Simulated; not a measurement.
# CdBa, r2SCAN: a self-consistent calculation at fixed positions

Program: an electronic-structure code (development build), plane waves with its own PAW datasets. The system is an isolated atom, molecule or cluster in a periodic box.

## Input

Lengths are in Å, energies in eV and positions fractional. Keys for the starting density, mixing and convergence are left out.

```yaml
crystal:
  lattice:
    - [12.123269, 0.0, 0.0]
    - [0.0, 10.982529, 0.0]
    - [0.0, 0.0, 13.868786]
  atoms:
    - { symbol: Cd, position: [0.056873, 0.442276, 0.874131] }
    - { symbol: Ba, position: [0.886811, 0.489096, 0.67883] }
kpoints:
  mp_grid: { grid: [1, 1, 1], shift: [0.0, 0.0, 0.0] }
magnetization:
  spin_polarized: false
scf:
  occupations: { method: cold, width: 0.0111 }
  lower_state_search: "off"
hamiltonian:
  pseudopotentials: { kind: paw }
  xc: r2scan
basis:
  ecutwfc: 500
```

## Result

- Free energy: -14229.5680 eV per cell, -7114.7840 eV per atom (its zero depends on the PAW datasets)
- Energy extrapolated to zero smearing: -14229.5680 eV per cell
- Valence electrons: 30
- k-points at the start of the run: 1
- Spin: not polarised

Electrons near each atom are the smooth valence density's integral over a sphere (radii in Å: Cd 1.40, Ba 1.40). The spheres may overlap, only waves up to 11 Å⁻¹ are summed, and the values aren't ionic charges.

| Atom | Electrons |
|---|---|
| Cd 1 | 18.64 |
| Ba 2 | 7.20 |

Long-wave Fourier components of the smooth valence density, as its integral over the cell times exp(-iG·r), in electrons:

| h k l | d, Å | Re | Im |
|---|---|---|---|
| 0 0 1 | 13.869 | 9.70 | 22.2 |
| 1 0 0 | 12.123 | 25.0 | -0.87 |
| 0 1 0 | 10.982 | -26.9 | -7.45 |
| 1 0 1 | 9.128 | 9.45 | 11.3 |
| 1 0 -1 | 9.128 | 10.0 | -25.5 |
| 0 1 1 | 8.610 | -3.59 | -24.5 |
| 0 1 -1 | 8.610 | -14.1 | 15.5 |
| 1 1 0 | 8.139 | -24.5 | -5.79 |
| 1 -1 0 | 8.139 | -20.6 | 7.53 |
| 1 1 1 | 7.020 | -5.70 | -15.7 |
| 1 1 -1 | 7.020 | -15.5 | 20.2 |
| 1 -1 1 | 7.020 | -11.5 | -4.80 |
| 1 -1 -1 | 7.020 | -2.58 | 25.8 |
| 0 0 2 | 6.934 | -4.93 | 12.4 |

This state isn't known to be the ground state.
